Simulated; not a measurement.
# LaPd2Ga2, a composed functional: a self-consistent calculation at fixed positions

Program: an electronic-structure code (development build), plane waves with its own PAW datasets. The cell is a known structure type with other elements put in, at an estimated volume. It was generated, and needn't be a real material.

## Input

Lengths are in Å, energies in eV and positions fractional. Keys for the starting density, mixing and convergence are left out.

```yaml
crystal:
  lattice:
    - [0.0, 4.280278, 0.0]
    - [4.280278, 0.0, 0.0]
    - [2.140139, 2.140139, -5.285133]
  atoms:
    - { symbol: La, position: [0.0, 0.0, 0.0] }
    - { symbol: Pd, position: [0.75, 0.25, 0.5] }
    - { symbol: Pd, position: [0.25, 0.75, 0.5] }
    - { symbol: Ga, position: [0.3814, 0.3814, 0.2372] }
    - { symbol: Ga, position: [0.6186, 0.6186, 0.7628] }
kpoints:
  mp_grid: { grid: [5, 5, 4], shift: [0.5, 0.5, 0.5] }
magnetization:
  spin_polarized: false
scf:
  occupations: { method: fermi_dirac }
  lower_state_search: "off"
hamiltonian:
  pseudopotentials: { kind: paw }
  xc: { exchange: r2scan, correlation: pbe }
basis:
  ecutwfc: 500
```

## Result

- Free energy: -27817.9880 eV per cell, -5563.5976 eV per atom (its zero depends on the PAW datasets)
- Energy extrapolated to zero smearing: -27817.9236 eV per cell
- Valence electrons: 73
- k-points at the start of the run: 30
- Spin: not polarised

Electrons near each atom are the smooth valence density's integral over a sphere (radii in Å: La 1.40, Pd 1.40, Ga 1.40). The spheres may overlap, only waves up to 11 Å⁻¹ are summed, and the values aren't ionic charges.

| Atom | Electrons |
|---|---|
| La 1 | 8.12 |
| Pd 2 | 17.41 |
| Pd 3 | 17.41 |
| Ga 4 | 12.30 |
| Ga 5 | 12.30 |

Long-wave Fourier components of the smooth valence density, as its integral over the cell times exp(-iG·r), in electrons:

| h k l | d, Å | Re | Im |
|---|---|---|---|
| 0 0 1 | 5.285 | -21.7 | 0.00 |
| 0 1 0 | 3.967 | -9.43 | 0.00 |
| 0 1 1 | 3.967 | -9.43 | 0.00 |
| 1 0 0 | 3.967 | -9.43 | 0.00 |
| 1 0 1 | 3.967 | -9.43 | 0.00 |
| 1 1 1 | 3.027 | -1.29 | 0.00 |
| 1 -1 0 | 3.027 | -1.29 | 0.00 |
| 0 1 2 | 2.720 | 13.8 | 0.00 |
| 0 1 -1 | 2.720 | 13.8 | 0.00 |
| 1 0 2 | 2.720 | 13.8 | 0.00 |
| 1 0 -1 | 2.720 | 13.8 | 0.00 |
| 0 0 2 | 2.643 | 7.19 | 0.00 |
| 1 1 0 | 2.626 | 25.1 | 0.00 |
| 1 1 2 | 2.626 | 25.1 | 0.00 |

This state isn't known to be the ground state.
